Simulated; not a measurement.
# La2O9SrBa3, RPBE: a self-consistent calculation at fixed positions

Program: an electronic-structure code (development build), plane waves with its own PAW datasets. The cell is a known structure type with other elements put in, at an estimated volume. It was generated, and needn't be a real material.

## Input

Lengths are in Å, energies in eV and positions fractional. Keys for the starting density, mixing and convergence are left out.

```yaml
crystal:
  lattice:
    - [3.131822, 5.424474, 0.0]
    - [-3.131822, 5.424474, 0.0]
    - [0.0, 0.0, 7.863769]
  atoms:
    - { symbol: La, position: [0.3333, 0.3334, 0.1667] }
    - { symbol: La, position: [0.6667, 0.6666, 0.8333] }
    - { symbol: O, position: [0.1667, 0.6666, 0.3333] }
    - { symbol: O, position: [0.1667, 0.1667, 0.3333] }
    - { symbol: O, position: [0.6666, 0.1667, 0.3333] }
    - { symbol: O, position: [0.8333, 0.3334, 0.6667] }
    - { symbol: O, position: [0.3334, 0.8333, 0.6667] }
    - { symbol: O, position: [0.8333, 0.8333, 0.6667] }
    - { symbol: Sr, position: [0.0, 0.0, 0.5] }
    - { symbol: Ba, position: [0.0, 0.0, 0.0] }
    - { symbol: O, position: [0.5, 0.5, 0.0] }
    - { symbol: O, position: [0.0, 0.5, 0.0] }
    - { symbol: O, position: [0.5, 0.0, 0.0] }
    - { symbol: Ba, position: [0.3333, 0.3334, 0.6667] }
    - { symbol: Ba, position: [0.6667, 0.6666, 0.3333] }
kpoints:
  mp_grid: { grid: [4, 4, 3], shift: [0.0, 0.0, 0.0] }
magnetization:
  spin_polarized: false
scf:
  occupations: { method: gaussian, width: 0.0752 }
  lower_state_search: "off"
hamiltonian:
  pseudopotentials: { kind: paw }
  xc: rpbe
basis:
  ecutwfc: 420
```

## Result

- Free energy: -39081.4805 eV per cell, -2605.4320 eV per atom (its zero depends on the PAW datasets)
- Energy extrapolated to zero smearing: -39081.4697 eV per cell
- Valence electrons: 116
- k-points at the start of the run: 17
- Spin: not polarised

Electrons near each atom are the smooth valence density's integral over a sphere (radii in Å: La 1.40, O 0.95, Sr 1.40, Ba 1.40). The spheres may overlap, only waves up to 11 Å⁻¹ are summed, and the values aren't ionic charges.

| Atom | Electrons |
|---|---|
| La 1 | 8.68 |
| La 2 | 8.68 |
| O 3 | 5.59 |
| O 4 | 5.59 |
| O 5 | 5.59 |
| O 6 | 5.59 |
| O 7 | 5.59 |
| O 8 | 5.59 |
| Sr 9 | 8.58 |
| Ba 10 | 7.30 |
| O 11 | 5.63 |
| O 12 | 5.63 |
| O 13 | 5.63 |
| Ba 14 | 7.30 |
| Ba 15 | 7.30 |

Long-wave Fourier components of the smooth valence density, as its integral over the cell times exp(-iG·r), in electrons:

| h k l | d, Å | Re | Im |
|---|---|---|---|
| 0 0 1 | 7.864 | 0.48 | 0.00 |
| 0 1 0 | 5.425 | -0.18 | 0.00 |
| 1 0 0 | 5.425 | -0.17 | 0.00 |
| 1 1 0 | 5.425 | -0.17 | 0.00 |
| 0 1 1 | 4.465 | -19.1 | 0.00 |
| 0 1 -1 | 4.465 | -0.04 | 0.00 |
| 1 0 1 | 4.465 | -19.1 | 0.00 |
| 1 0 -1 | 4.465 | -0.04 | 0.00 |
| 1 1 1 | 4.465 | -0.04 | 0.00 |
| 1 1 -1 | 4.465 | -19.1 | 0.00 |
| 0 0 2 | 3.932 | 0.14 | 0.00 |
| 0 1 2 | 3.183 | 0.54 | 0.00 |
| 0 1 -2 | 3.183 | 11.2 | 0.00 |
| 1 0 2 | 3.183 | 0.53 | 0.00 |

This state isn't known to be the ground state.
